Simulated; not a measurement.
# Cu2Se4Ga2, r2SCAN +U with spin-orbit coupling: a self-consistent calculation at fixed positions

Program: an electronic-structure code (development build), plane waves with its own PAW datasets. The cell is a known structure type with other elements put in, at an estimated volume. It was generated, and needn't be a real material.

## Input

Lengths are in Å, energies in eV and positions fractional. Keys for the starting density, mixing and convergence are left out.

```yaml
crystal:
  lattice:
    - [0.0, 5.923039, 0.0]
    - [5.923039, 0.0, 0.0]
    - [2.961519, 2.961519, -5.345254]
  atoms:
    - { symbol: Cu, position: [0.0, 0.0, 0.0], spin: 1, spin_axis: [0.43612, 0.43612, -0.78715] }
    - { symbol: Cu, position: [0.75, 0.25, 0.5], spin: 1, spin_axis: [0.43612, 0.43612, -0.78715] }
    - { symbol: Se, position: [0.375, 0.395, 0.75] }
    - { symbol: Se, position: [0.605, 0.125, 0.25] }
    - { symbol: Se, position: [0.875, 0.855, 0.75] }
    - { symbol: Se, position: [0.145, 0.625, 0.25] }
    - { symbol: Ga, position: [0.5, 0.5, 0.0] }
    - { symbol: Ga, position: [0.25, 0.75, 0.5] }
kpoints:
  mp_grid: { grid: [4, 4, 4], shift: [0.0, 0.0, 0.5] }
magnetization:
  noncollinear: true
  spin_orbit: true
scf:
  occupations: { method: fermi_dirac }
hamiltonian:
  pseudopotentials: { kind: paw_fr }
  xc: r2scan
  hubbard:
    projectors: all-electron-ortho-atomic
    sites: [{ species: Cu, l: d, u_eff: 4.24 }]
basis:
  ecutwfc: 500
```

## Result

- Free energy: -42737.7501 eV per cell, -5342.2188 eV per atom (its zero depends on the PAW datasets)
- Energy extrapolated to zero smearing: -42737.7501 eV per cell
- Valence electrons: 128
- k-points at the start of the run: 32
- Spin: spinor wavefunctions, with every site's spin moment under 0.01 μB

Electrons near each atom are the smooth valence density's integral over a sphere (radii in Å: Cu 1.40, Se 1.40, Ga 1.40). The spheres may overlap, only waves up to 11 Å⁻¹ are summed, and the values aren't ionic charges.

| Atom | Electrons |
|---|---|
| Cu 1 | 18.35 |
| Cu 2 | 18.35 |
| Se 3 | 15.15 |
| Se 4 | 15.15 |
| Se 5 | 15.15 |
| Se 6 | 15.15 |
| Ga 7 | 12.12 |
| Ga 8 | 12.12 |

Eigenvalues of the Hubbard occupation matrices (spin and orbital together):

- Cu 1 3d: 0.99 0.99 0.99 0.99 0.99 0.99 0.99 0.99 0.99 0.99
- Cu 2 3d: 0.99 0.99 0.99 0.99 0.99 0.99 0.99 0.99 0.99 0.99

Long-wave Fourier components of the smooth valence density, as its integral over the cell times exp(-iG·r), in electrons:

| h k l | d, Å | Re | Im |
|---|---|---|---|
| 0 1 0 | 5.181 | 3.63 | -3.63 |
| 1 0 0 | 5.181 | 3.63 | 3.63 |
| 0 1 1 | 5.181 | 3.63 | 3.63 |
| 1 0 1 | 5.181 | 3.63 | -3.63 |
| 1 1 0 | 3.297 | 49.3 | 45.8 |
| 1 -1 1 | 3.297 | 49.3 | 45.8 |
| 1 -1 -1 | 3.297 | 49.3 | -45.8 |
| 1 1 2 | 3.297 | 49.3 | -45.8 |
| 0 1 -1 | 3.054 | 7.66 | 7.66 |
| 1 0 -1 | 3.054 | 7.66 | -7.66 |
| 0 1 2 | 3.054 | 7.66 | -7.66 |
| 1 0 2 | 3.054 | 7.66 | 7.66 |
| 0 2 1 | 2.962 | 4.48 | 0.00 |
| 2 0 1 | 2.962 | 4.48 | 0.00 |

This state isn't known to be the ground state.
